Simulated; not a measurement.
# Ge4Er4, r2SCAN: a self-consistent calculation at fixed positions

Program: an electronic-structure code (development build), plane waves with its own PAW datasets. The cell is a known structure type with other elements put in, at an estimated volume. It was generated, and needn't be a real material.

## Input

Lengths are in Å, energies in eV and positions fractional. Keys for the starting density, mixing and convergence are left out.

```yaml
crystal:
  lattice:
    - [4.36684936, 0.0, 0.0]
    - [2.18342468, -6.59289901, 0.0]
    - [0.0, 0.0, -6.46071495]
  atoms:
    - { symbol: Ge, position: [0.40206, 0.19588, 0.44428], spin: 0.0 }
    - { symbol: Ge, position: [0.59794, 0.80412, 0.94428], spin: 0.0 }
    - { symbol: Ge, position: [0.59794, 0.80412, 0.55572], spin: 0.0 }
    - { symbol: Ge, position: [0.40206, 0.19588, 0.05572], spin: 0.0 }
    - { symbol: Er, position: [0.04827, 0.90346, 0.25], spin: 3.0 }
    - { symbol: Er, position: [0.95173, 0.09654, 0.75], spin: 3.0 }
    - { symbol: Er, position: [0.22565, 0.5487, 0.75], spin: 3.0 }
    - { symbol: Er, position: [0.77435, 0.4513, 0.25], spin: 3.0 }
kpoints:
  mp_grid: { grid: [4, 3, 3], shift: [0.5, 0.5, 0.0] }
magnetization:
  spin_polarized: true
scf:
  occupations: { method: gaussian, width: 0.0331 }
hamiltonian:
  pseudopotentials: { kind: paw }
  xc: r2scan
basis:
  ecutwfc: 500
```

## Result

- Free energy: -65617.0092 eV per cell, -8202.1262 eV per atom (its zero depends on the PAW datasets)
- Energy extrapolated to zero smearing: -65617.0071 eV per cell
- Valence electrons: 144
- k-points at the start of the run: 18 (the crystal's symmetry wasn't imposed)
- Spin: collinear
- Total spin moment of the cell: about 12.0 μB

Electrons near each atom are the smooth valence density's integral over a sphere (radii in Å: Ge 1.40, Er 1.40). The spheres may overlap, only waves up to 11 Å⁻¹ are summed, and the values aren't ionic charges. The spin moments are the program's own, from other spheres that don't overlap.

| Atom | Electrons | Spin moment, μB |
|---|---|---|
| Ge 1 | 13.10 | -0.02 |
| Ge 2 | 13.10 | -0.02 |
| Ge 3 | 13.10 | -0.02 |
| Ge 4 | 13.10 | -0.02 |
| Er 5 | 19.85 | 2.90 |
| Er 6 | 19.85 | 2.90 |
| Er 7 | 19.78 | 2.95 |
| Er 8 | 19.78 | 2.96 |

Long-wave Fourier components of the smooth valence density, as its integral over the cell times exp(-iG·r), in electrons:

| h k l | d, Å | Re | Im |
|---|---|---|---|
| 0 1 0 | 6.593 | 11.8 | 0.00 |
| 0 1 1 | 4.614 | -5.61 | 0.00 |
| 0 1 -1 | 4.614 | 5.61 | 0.00 |
| 1 0 0 | 4.145 | 0.91 | 0.00 |
| 1 1 0 | 4.145 | 0.91 | 0.00 |
| 1 0 1 | 3.489 | 13.4 | 0.00 |
| 1 0 -1 | 3.489 | -13.4 | 0.00 |
| 1 1 1 | 3.489 | -13.4 | 0.00 |
| 1 1 -1 | 3.489 | 13.4 | 0.00 |
| 0 2 0 | 3.296 | 3.59 | 0.00 |
| 0 0 2 | 3.230 | -29.0 | 0.00 |
| 1 2 0 | 3.098 | 15.9 | 0.00 |
| 1 -1 0 | 3.098 | 15.9 | 0.00 |
| 0 2 1 | 2.936 | 34.6 | 0.00 |

This state isn't known to be the ground state. An open f shell has many self-consistent states, and a run often ends in a higher one.
